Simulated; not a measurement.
# S5Bi2, a composed functional: a self-consistent calculation at fixed positions

Program: an electronic-structure code (development build), plane waves with its own PAW datasets. The cell is a crystal's, with a point defect. It was generated, and needn't be a real material.

## Input

Lengths are in Å, energies in eV and positions fractional. Keys for the starting density, mixing and convergence are left out.

```yaml
crystal:
  lattice:
    - [6.927083, -0.039137, 0.23313]
    - [-3.497435, 6.098466, -0.076329]
    - [-3.27974, 2.084745, 5.494977]
  atoms:
    - { symbol: S, position: [0.797946, 0.718339, 0.762149] }
    - { symbol: S, position: [0.236693, 0.306542, 0.729648] }
    - { symbol: S, position: [0.685153, 0.208664, 0.735635] }
    - { symbol: S, position: [0.725221, 0.672847, 0.250896] }
    - { symbol: S, position: [0.295185, 0.799166, 0.24478] }
    - { symbol: Bi, position: [0.008778, 0.977477, 0.003696] }
    - { symbol: Bi, position: [0.498496, 0.51522, 0.471229] }
kpoints:
  mp_grid: { grid: [3, 3, 3], shift: [0.0, 0.0, 0.0] }
magnetization:
  spin_polarized: false
scf:
  occupations: { method: tetrahedron }
  lower_state_search: "off"
hamiltonian:
  pseudopotentials: { kind: paw }
  xc: { exchange: b88, correlation: pbe }
basis:
  ecutwfc: 420
```

## Result

- Free energy: -29403.1684 eV per cell, -4200.4526 eV per atom (its zero depends on the PAW datasets)
- Valence electrons: 60
- k-points at the start of the run: 14
- Spin: not polarised

Electrons near each atom are the smooth valence density's integral over a sphere (radii in Å: S 1.32, Bi 1.40). The spheres may overlap, only waves up to 11 Å⁻¹ are summed, and the values aren't ionic charges.

| Atom | Electrons |
|---|---|
| S 1 | 5.26 |
| S 2 | 5.27 |
| S 3 | 5.11 |
| S 4 | 5.53 |
| S 5 | 5.37 |
| Bi 6 | 12.94 |
| Bi 7 | 13.17 |

Long-wave Fourier components of the smooth valence density, as its integral over the cell times exp(-iG·r), in electrons:

| h k l | d, Å | Re | Im |
|---|---|---|---|
| 1 0 0 | 5.754 | -2.23 | 3.67 |
| 0 1 0 | 5.688 | -2.24 | 7.33 |
| 1 -1 -1 | 5.590 | 0.58 | -5.66 |
| 0 0 1 | 5.588 | -0.36 | 2.40 |
| 1 -1 0 | 5.029 | 25.5 | -3.55 |
| 0 1 1 | 4.954 | 34.8 | 3.10 |
| 1 0 -1 | 4.722 | 25.5 | -3.75 |
| 1 0 1 | 3.544 | 15.3 | 2.70 |
| 1 -2 -1 | 3.514 | 13.6 | -1.39 |
| 1 1 0 | 3.478 | 14.2 | -0.60 |
| 2 -1 -1 | 3.457 | 7.73 | -6.01 |
| 0 1 -1 | 3.428 | 8.44 | 0.42 |
| 1 -1 -2 | 3.361 | 14.3 | -2.27 |
| 2 -1 0 | 3.034 | 5.54 | -0.25 |

This state isn't known to be the ground state.
